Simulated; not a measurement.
# CsHgBr3, r2SCAN with spin-orbit coupling: a self-consistent calculation at fixed positions

Program: an electronic-structure code (development build), plane waves with its own PAW datasets. The cell is strained, with displaced atoms. It was generated, and needn't be a real material.

## Input

Lengths are in Å, energies in eV and positions fractional. Keys for the starting density, mixing and convergence are left out.

```yaml
crystal:
  lattice:
    - [5.690766, 0.049457, -0.03853]
    - [0.049457, 5.493762, -0.130684]
    - [-0.03853, -0.130684, 5.973266]
  atoms:
    - { symbol: Cs, position: [0.979346, 0.997576, 0.047877] }
    - { symbol: Hg, position: [0.512333, 0.51372, 0.490001] }
    - { symbol: Br, position: [0.00593, 0.518603, 0.55183] }
    - { symbol: Br, position: [0.514299, 0.001996, 0.526125] }
    - { symbol: Br, position: [0.497692, 0.511739, 0.054737] }
kpoints:
  mp_grid: { grid: [3, 4, 3], shift: [0.5, 0.0, 0.0] }
magnetization:
  noncollinear: true
  spin_orbit: true
scf:
  occupations: { method: fermi_dirac, width: 0.0823 }
hamiltonian:
  pseudopotentials: { kind: paw_fr }
  xc: r2scan
basis:
  ecutwfc: 500
```

## Result

- Free energy: -27849.9568 eV per cell, -5569.9914 eV per atom (its zero depends on the PAW datasets)
- Energy extrapolated to zero smearing: -27849.9523 eV per cell
- Valence electrons: 50
- k-points at the start of the run: 19
- Spin: spinor wavefunctions, with every site's spin moment under 0.01 μB

Electrons near each atom are the smooth valence density's integral over a sphere (radii in Å: Cs 1.40, Hg 1.40, Br 1.40). The spheres may overlap, only waves up to 11 Å⁻¹ are summed, and the values aren't ionic charges.

| Atom | Electrons |
|---|---|
| Cs 1 | 6.66 |
| Hg 2 | 18.43 |
| Br 3 | 6.05 |
| Br 4 | 6.08 |
| Br 5 | 6.09 |

Long-wave Fourier components of the smooth valence density, as its integral over the cell times exp(-iG·r), in electrons:

| h k l | d, Å | Re | Im |
|---|---|---|---|
| 0 0 1 | 5.968 | -16.8 | -2.20 |
| 1 0 0 | 5.690 | -16.3 | 2.35 |
| 0 1 0 | 5.489 | -16.2 | 2.53 |
| 1 0 -1 | 4.144 | 15.4 | -2.66 |
| 0 1 -1 | 4.135 | 15.3 | -1.74 |
| 1 0 1 | 4.093 | 15.7 | 0.90 |
| 1 1 0 | 3.985 | 15.1 | -0.92 |
| 0 1 1 | 3.951 | 15.0 | -0.95 |
| 1 -1 0 | 3.917 | 15.1 | 1.00 |
| 1 1 -1 | 3.380 | 0.39 | 6.48 |
| 1 -1 1 | 3.311 | 0.00 | -4.14 |
| 1 1 1 | 3.252 | -0.62 | -2.91 |
| 1 -1 -1 | 3.239 | -0.81 | 5.07 |
| 0 0 2 | 2.984 | 21.9 | -4.54 |

This state isn't known to be the ground state.
